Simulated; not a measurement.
# Na2O2Hg, PBEsol: a self-consistent calculation at fixed positions

Program: an electronic-structure code (development build), plane waves with its own PAW datasets. The cell matches entry 1537419 of the Crystallography Open Database, at 1.001 times its volume per atom.

## Input

Lengths are in Å, energies in eV and positions fractional. Keys for the starting density, mixing and convergence are left out.

```yaml
crystal:
  lattice:
    - [0.0, 3.41393, 0.0]
    - [3.41393, 0.0, 0.0]
    - [1.706965, 1.706965, -6.651812]
  atoms:
    - { symbol: Na, position: [0.325, 0.325, 0.35] }
    - { symbol: Na, position: [0.675, 0.675, 0.65] }
    - { symbol: O, position: [0.148, 0.148, 0.704] }
    - { symbol: O, position: [0.852, 0.852, 0.296] }
    - { symbol: Hg, position: [0.0, 0.0, 0.0] }
kpoints:
  mp_grid: { grid: [5, 5, 3], shift: [0.0, 0.0, 0.5] }
magnetization:
  spin_polarized: false
scf:
  occupations: { method: fermi_dirac }
  lower_state_search: "off"
hamiltonian:
  pseudopotentials: { kind: paw }
  xc: pbesol
basis:
  ecutwfc: 420
```

## Result

- Free energy: -17741.8573 eV per cell, -3548.3715 eV per atom (its zero depends on the PAW datasets)
- Energy extrapolated to zero smearing: -17741.8573 eV per cell
- Valence electrons: 50
- k-points at the start of the run: 24
- Spin: not polarised

Electrons near each atom are the smooth valence density's integral over a sphere (radii in Å: Na 1.40, O 0.95, Hg 1.40). The spheres may overlap, only waves up to 11 Å⁻¹ are summed, and the values aren't ionic charges.

| Atom | Electrons |
|---|---|
| Na 1 | 8.40 |
| Na 2 | 8.40 |
| O 3 | 5.60 |
| O 4 | 5.60 |
| Hg 5 | 18.90 |

Long-wave Fourier components of the smooth valence density, as its integral over the cell times exp(-iG·r), in electrons:

| h k l | d, Å | Re | Im |
|---|---|---|---|
| 0 0 1 | 6.652 | 4.83 | 0.00 |
| 0 0 2 | 3.326 | 0.97 | 0.00 |
| 0 1 0 | 3.307 | 12.8 | 0.00 |
| 0 1 1 | 3.307 | 12.8 | 0.00 |
| 1 0 0 | 3.307 | 12.8 | 0.00 |
| 1 0 1 | 3.307 | 12.8 | 0.00 |
| 0 1 2 | 2.705 | 16.1 | 0.00 |
| 0 1 -1 | 2.705 | 16.1 | 0.00 |
| 1 0 2 | 2.705 | 16.1 | 0.00 |
| 1 0 -1 | 2.705 | 16.1 | 0.00 |
| 1 1 1 | 2.414 | 29.4 | 0.00 |
| 1 -1 0 | 2.414 | 29.4 | 0.00 |
| 1 1 0 | 2.269 | 0.43 | 0.00 |
| 1 1 2 | 2.269 | 0.43 | 0.00 |

This state isn't known to be the ground state.
